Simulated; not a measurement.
# Rh2LuCo2, PBE: a self-consistent calculation at fixed positions

Program: an electronic-structure code (development build), plane waves with its own PAW datasets. The cell is a known structure type with other elements put in, at an estimated volume. It was generated, and needn't be a real material.

## Input

Lengths are in Å, energies in eV and positions fractional. Keys for the starting density, mixing and convergence are left out.

```yaml
crystal:
  lattice:
    - [0.0, 3.915798, 0.0]
    - [3.915798, 0.0, 0.0]
    - [1.957899, 1.957899, -4.831115]
  atoms:
    - { symbol: Rh, position: [0.75, 0.25, 0.5] }
    - { symbol: Rh, position: [0.25, 0.75, 0.5] }
    - { symbol: Lu, position: [0.0, 0.0, 0.0] }
    - { symbol: Co, position: [0.362, 0.362, 0.276] }
    - { symbol: Co, position: [0.638, 0.638, 0.724] }
kpoints:
  mp_grid: { grid: [5, 5, 4], shift: [0.5, 0.5, 0.0] }
magnetization:
  spin_polarized: false
scf:
  occupations: { method: fermi_dirac, width: 0.1206 }
  lower_state_search: "off"
hamiltonian:
  pseudopotentials: { kind: paw }
  xc: pbe
basis:
  ecutwfc: 420
```

## Result

- Free energy: -37789.4978 eV per cell, -7557.8996 eV per atom (its zero depends on the PAW datasets)
- Energy extrapolated to zero smearing: -37789.2947 eV per cell
- Valence electrons: 93
- k-points at the start of the run: 33
- Spin: not polarised

Electrons near each atom are the smooth valence density's integral over a sphere (radii in Å: Rh 1.40, Lu 1.40, Co 1.39). The spheres may overlap, only waves up to 11 Å⁻¹ are summed, and the values aren't ionic charges.

| Atom | Electrons |
|---|---|
| Rh 1 | 16.85 |
| Rh 2 | 16.85 |
| Lu 3 | 22.87 |
| Co 4 | 17.56 |
| Co 5 | 17.56 |

Long-wave Fourier components of the smooth valence density, as its integral over the cell times exp(-iG·r), in electrons:

| h k l | d, Å | Re | Im |
|---|---|---|---|
| 0 0 1 | 4.831 | -11.9 | 0.00 |
| 0 1 0 | 3.629 | 1.16 | 0.00 |
| 0 1 1 | 3.629 | 1.16 | 0.00 |
| 1 0 0 | 3.629 | 1.16 | 0.00 |
| 1 0 1 | 3.629 | 1.16 | 0.00 |
| 1 1 1 | 2.769 | 20.5 | 0.00 |
| 1 -1 0 | 2.769 | 20.5 | 0.00 |
| 0 1 2 | 2.487 | 34.5 | 0.00 |
| 0 1 -1 | 2.487 | 34.5 | 0.00 |
| 1 0 2 | 2.487 | 34.5 | 0.00 |
| 1 0 -1 | 2.487 | 34.5 | 0.00 |
| 0 0 2 | 2.416 | 11.0 | 0.00 |
| 1 1 0 | 2.402 | 28.2 | 0.00 |
| 1 1 2 | 2.402 | 28.2 | 0.00 |

This state isn't known to be the ground state.
